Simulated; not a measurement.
# SNaW3, a composed functional: a self-consistent calculation at fixed positions

Program: an electronic-structure code (development build), plane waves with its own PAW datasets. The cell is a known structure type with other elements put in, at an estimated volume. It was generated, and needn't be a real material.

## Input

Lengths are in Å, energies in eV and positions fractional. Keys for the starting density, mixing and convergence are left out.

```yaml
crystal:
  lattice:
    - [4.111616, 0.0, 0.0]
    - [0.0, 4.111616, 0.0]
    - [0.0, 0.0, 4.111616]
  atoms:
    - { symbol: S, position: [0.0, 0.0, 0.0] }
    - { symbol: Na, position: [0.5, 0.5, 0.5] }
    - { symbol: W, position: [0.5, 0.0, 0.0] }
    - { symbol: W, position: [0.0, 0.5, 0.0] }
    - { symbol: W, position: [0.0, 0.0, 0.5] }
kpoints:
  mp_grid: { grid: [5, 5, 5], shift: [0.5, 0.5, 0.5] }
magnetization:
  spin_polarized: false
scf:
  occupations: { method: fermi_dirac }
  lower_state_search: "off"
hamiltonian:
  pseudopotentials: { kind: paw }
  xc:
    exchange: { pbe: { weight: 1.0, kappa: 1.07, mu: 0.2049 } }
    correlation: lda
basis:
  ecutwfc: 420
```

## Result

- Free energy: -33768.8913 eV per cell, -6753.7783 eV per atom (its zero depends on the PAW datasets)
- Energy extrapolated to zero smearing: -33768.8230 eV per cell
- Valence electrons: 57
- k-points at the start of the run: 10
- Spin: not polarised

Electrons near each atom are the smooth valence density's integral over a sphere (radii in Å: S 1.32, Na 1.40, W 1.40). The spheres may overlap, only waves up to 11 Å⁻¹ are summed, and the values aren't ionic charges.

| Atom | Electrons |
|---|---|
| S 1 | 8.47 |
| Na 2 | 8.88 |
| W 3 | 13.33 |
| W 4 | 13.33 |
| W 5 | 13.33 |

Long-wave Fourier components of the smooth valence density, as its integral over the cell times exp(-iG·r), in electrons:

| h k l | d, Å | Re | Im |
|---|---|---|---|
| 0 0 1 | 4.112 | 6.17 | 0.00 |
| 0 1 0 | 4.112 | 6.17 | 0.00 |
| 1 0 0 | 4.112 | 6.17 | 0.00 |
| 0 1 1 | 2.907 | 2.01 | 0.00 |
| 0 1 -1 | 2.907 | 2.01 | 0.00 |
| 1 0 1 | 2.907 | 2.01 | 0.00 |
| 1 0 -1 | 2.907 | 2.01 | 0.00 |
| 1 1 0 | 2.907 | 2.01 | 0.00 |
| 1 -1 0 | 2.907 | 2.01 | 0.00 |
| 1 1 1 | 2.374 | -20.3 | 0.00 |
| 1 1 -1 | 2.374 | -20.3 | 0.00 |
| 1 -1 1 | 2.374 | -20.3 | 0.00 |
| 1 -1 -1 | 2.374 | -20.3 | 0.00 |
| 0 0 2 | 2.056 | 19.0 | 0.00 |

This state isn't known to be the ground state.
